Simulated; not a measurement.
# Ni4Ti4Ge4, a composed functional: a self-consistent calculation at fixed positions

Program: an electronic-structure code (development build), plane waves with its own PAW datasets. The cell is a known structure type with other elements put in, then strained and with its atoms displaced. It was generated, and needn't be a real material.

## Input

Lengths are in Å, energies in eV and positions fractional. Keys for the starting density, mixing and convergence are left out.

```yaml
crystal:
  lattice:
    - [6.116354, 0.0035, 0.00194]
    - [0.002109, 3.683199, -0.000852]
    - [0.002263, -0.00165, 7.141531]
  atoms:
    - { symbol: Ni, position: [0.888285, 0.272428, 0.058646] }
    - { symbol: Ni, position: [0.668298, 0.739309, 0.566006] }
    - { symbol: Ni, position: [0.358861, 0.209477, 0.433571] }
    - { symbol: Ni, position: [0.186316, 0.73134, 0.924858] }
    - { symbol: Ti, position: [0.970668, 0.246675, 0.690247] }
    - { symbol: Ti, position: [0.52531, 0.760598, 0.163534] }
    - { symbol: Ti, position: [0.47859, 0.209749, 0.81276] }
    - { symbol: Ti, position: [0.019283, 0.763995, 0.333063] }
    - { symbol: Ge, position: [0.212358, 0.271113, 0.110997] }
    - { symbol: Ge, position: [0.264177, 0.742572, 0.609502] }
    - { symbol: Ge, position: [0.748753, 0.263235, 0.35755] }
    - { symbol: Ge, position: [0.755472, 0.768066, 0.884679] }
kpoints:
  mp_grid: { grid: [3, 5, 3], shift: [0.5, 0.5, 0.5] }
magnetization:
  spin_polarized: false
scf:
  occupations: { method: fermi_dirac }
  lower_state_search: "off"
hamiltonian:
  pseudopotentials: { kind: paw }
  xc:
    exchange: { pbe: { weight: 1.0, kappa: 0.76, mu: 0.1335 } }
    correlation: { pbe: { weight: 1.0, beta: 0.0745 } }
basis:
  ecutwfc: 420
```

## Result

- Free energy: -50108.2016 eV per cell, -4175.6835 eV per atom (its zero depends on the PAW datasets)
- Energy extrapolated to zero smearing: -50108.0939 eV per cell
- Valence electrons: 176
- k-points at the start of the run: 23
- Spin: not polarised

Electrons near each atom are the smooth valence density's integral over a sphere (radii in Å: Ni 1.38, Ti 1.40, Ge 1.40). The spheres may overlap, only waves up to 11 Å⁻¹ are summed, and the values aren't ionic charges.

| Atom | Electrons |
|---|---|
| Ni 1 | 18.39 |
| Ni 2 | 17.98 |
| Ni 3 | 18.00 |
| Ni 4 | 18.18 |
| Ti 5 | 10.99 |
| Ti 6 | 11.00 |
| Ti 7 | 11.08 |
| Ti 8 | 11.13 |
| Ge 9 | 13.94 |
| Ge 10 | 13.66 |
| Ge 11 | 13.57 |
| Ge 12 | 13.63 |

Long-wave Fourier components of the smooth valence density, as the integral over the cell of the density times exp(-iG·r), in electrons:

| h k l | d, Å | Re | Im |
|---|---|---|---|
| 0 0 1 | 7.141 | 1.80 | 1.37 |
| 1 0 0 | 6.116 | 2.64 | -1.71 |
| 1 0 1 | 4.647 | 20.8 | -5.82 |
| 1 0 -1 | 4.644 | 18.6 | -0.03 |
| 0 1 0 | 3.683 | 0.95 | 0.79 |
| 0 0 2 | 3.571 | 22.3 | 2.18 |
| 0 1 -1 | 3.274 | 18.3 | -3.58 |
| 0 1 1 | 3.273 | -27.1 | -1.49 |
| 1 1 0 | 3.157 | -6.18 | -7.88 |
| 1 -1 0 | 3.154 | -5.28 | 4.93 |
| 1 0 2 | 3.085 | -1.52 | -7.55 |
| 1 0 -2 | 3.083 | 2.26 | -2.18 |
| 2 0 0 | 3.058 | -26.9 | 3.78 |
| 1 1 -1 | 2.887 | 11.0 | -4.54 |

This state isn't known to be the ground state. Spin polarisation was switched off, and a magnetic state may lie much lower.
